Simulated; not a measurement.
# SrO6GeTe, PBE: a self-consistent calculation at fixed positions

Program: an electronic-structure code (development build), plane waves with its own PAW datasets. The cell is strained, with displaced atoms. It was generated, and needn't be a real material.

## Input

Lengths are in Å, energies in eV and positions fractional. Keys for the starting density, mixing and convergence are left out.

```yaml
crystal:
  lattice:
    - [2.493525, 4.170906, -0.187726]
    - [-2.445198, 4.143004, -0.110362]
    - [-0.082531, -0.183594, 5.310756]
  atoms:
    - { symbol: Sr, position: [0.986402, 0.035702, 0.991909] }
    - { symbol: O, position: [0.393572, 0.630536, 0.306113] }
    - { symbol: O, position: [0.010206, 0.367076, 0.304351] }
    - { symbol: O, position: [0.64078, 0.993585, 0.296403] }
    - { symbol: O, position: [0.994649, 0.619914, 0.679365] }
    - { symbol: O, position: [0.671873, 0.374812, 0.707746] }
    - { symbol: O, position: [0.363103, 0.97857, 0.675562] }
    - { symbol: Ge, position: [0.632308, 0.677915, 0.472218] }
    - { symbol: Te, position: [0.294813, 0.337013, 0.496241] }
kpoints:
  mp_grid: { grid: [4, 4, 4], shift: [0.5, 0.0, 0.0] }
magnetization:
  spin_polarized: false
scf:
  occupations: { method: gaussian, width: 0.2146 }
  lower_state_search: "off"
hamiltonian:
  pseudopotentials: { kind: paw }
  xc: pbe
basis:
  ecutwfc: 420
```

## Result

- Free energy: -18218.9042 eV per cell, -2024.3227 eV per atom (its zero depends on the PAW datasets)
- Energy extrapolated to zero smearing: -18218.9042 eV per cell
- Valence electrons: 76
- k-points at the start of the run: 32
- Spin: not polarised

Electrons near each atom are the smooth valence density's integral over a sphere (radii in Å: Sr 1.40, O 0.95, Ge 1.40, Te 1.40). The spheres may overlap, only waves up to 11 Å⁻¹ are summed, and the values aren't ionic charges.

| Atom | Electrons |
|---|---|
| Sr 1 | 8.22 |
| O 2 | 6.10 |
| O 3 | 6.16 |
| O 4 | 5.77 |
| O 5 | 5.93 |
| O 6 | 5.75 |
| O 7 | 5.88 |
| Ge 8 | 16.23 |
| Te 9 | 16.30 |

Long-wave Fourier components of the smooth valence density, as the integral over the cell of the density times exp(-iG·r), in electrons:

| h k l | d, Å | Re | Im |
|---|---|---|---|
| 0 0 1 | 5.299 | -28.8 | -2.38 |
| 1 0 0 | 4.261 | -7.11 | -0.99 |
| 0 1 0 | 4.224 | -8.65 | -0.57 |
| 1 1 0 | 4.149 | -9.17 | -5.69 |
| 1 0 -1 | 3.427 | 14.9 | 0.47 |
| 1 1 -1 | 3.384 | 17.4 | 0.47 |
| 0 1 -1 | 3.319 | 14.3 | -2.87 |
| 0 1 1 | 3.288 | 16.8 | -1.98 |
| 1 0 1 | 3.224 | 15.2 | 5.80 |
| 1 1 1 | 3.161 | 17.0 | 4.03 |
| 0 0 2 | 2.649 | 2.08 | 2.78 |
| 1 -1 0 | 2.468 | 7.69 | 6.55 |
| 2 1 0 | 2.423 | 6.37 | 7.85 |
| 1 2 0 | 2.403 | 9.37 | 1.60 |

This state isn't known to be the ground state.
